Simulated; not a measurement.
# Ag4Se4K4, r2SCAN: a self-consistent calculation at fixed positions

Program: an electronic-structure code (development build), plane waves with its own PAW datasets. The cell is strained, with displaced atoms. It was generated, and needn't be a real material.

## Input

Lengths are in Å, energies in eV and positions fractional. Keys for the starting density, mixing and convergence are left out.

```yaml
crystal:
  lattice:
    - [4.3432, 0.110101, -7.347228]
    - [0.039137, 4.401601, -0.042261]
    - [4.404474, -0.031828, 7.383718]
  atoms:
    - { symbol: Ag, position: [0.000705, 0.003783, 0.994745] }
    - { symbol: Ag, position: [0.507659, 0.021472, 0.5059] }
    - { symbol: Ag, position: [0.258787, 0.521267, 0.248856] }
    - { symbol: Ag, position: [0.741834, 0.503118, 0.738582] }
    - { symbol: Se, position: [0.391601, 0.488605, 0.611358] }
    - { symbol: Se, position: [0.877206, 0.481974, 0.092797] }
    - { symbol: Se, position: [0.347008, 0.978231, 0.139666] }
    - { symbol: Se, position: [0.873978, 0.977211, 0.651431] }
    - { symbol: K, position: [0.191759, 0.51176, 0.840277] }
    - { symbol: K, position: [0.67531, 0.522738, 0.330482] }
    - { symbol: K, position: [0.07406, 0.024133, 0.407786] }
    - { symbol: K, position: [0.594438, 0.949058, 0.940645] }
kpoints:
  mp_grid: { grid: [3, 4, 3], shift: [0.5, 0.0, 0.5] }
magnetization:
  spin_polarized: false
scf:
  occupations: { method: fermi_dirac }
  lower_state_search: "off"
hamiltonian:
  pseudopotentials: { kind: paw }
  xc: r2scan
basis:
  ecutwfc: 500
```

## Result

- Free energy: -58506.9903 eV per cell, -4875.5825 eV per atom (its zero depends on the PAW datasets)
- Energy extrapolated to zero smearing: -58506.9902 eV per cell
- Valence electrons: 176
- k-points at the start of the run: 19
- Spin: not polarised

Electrons near each atom are the smooth valence density's integral over a sphere (radii in Å: Ag 1.40, Se 1.40, K 1.40). The spheres may overlap, only waves up to 11 Å⁻¹ are summed, and the values aren't ionic charges.

| Atom | Electrons |
|---|---|
| Ag 1 | 18.14 |
| Ag 2 | 18.07 |
| Ag 3 | 18.10 |
| Ag 4 | 18.10 |
| Se 5 | 15.12 |
| Se 6 | 15.15 |
| Se 7 | 15.20 |
| Se 8 | 15.14 |
| K 9 | 7.91 |
| K 10 | 7.89 |
| K 11 | 7.88 |
| K 12 | 7.91 |

Long-wave Fourier components of the smooth valence density, as the integral over the cell of the density times exp(-iG·r), in electrons:

| h k l | d, Å | Re | Im |
|---|---|---|---|
| 0 0 1 | 7.549 | 1.96 | 1.60 |
| 1 0 0 | 7.492 | -1.02 | 0.71 |
| 1 0 -1 | 7.364 | 65.4 | -1.70 |
| 0 1 0 | 4.401 | -0.49 | 3.69 |
| 1 0 1 | 4.373 | 0.14 | 0.35 |
| 1 0 -2 | 4.297 | -0.43 | -0.63 |
| 2 0 -1 | 4.266 | -4.75 | -2.22 |
| 1 1 0 | 3.837 | 5.69 | -2.04 |
| 0 1 1 | 3.811 | 1.54 | 2.80 |
| 1 1 -1 | 3.810 | 7.15 | -29.6 |
| 0 1 -1 | 3.792 | 0.38 | 4.24 |
| 0 0 2 | 3.774 | 1.88 | -30.1 |
| 1 -1 0 | 3.753 | 4.68 | 0.30 |
| 2 0 0 | 3.746 | -3.59 | 28.1 |

This state isn't known to be the ground state.
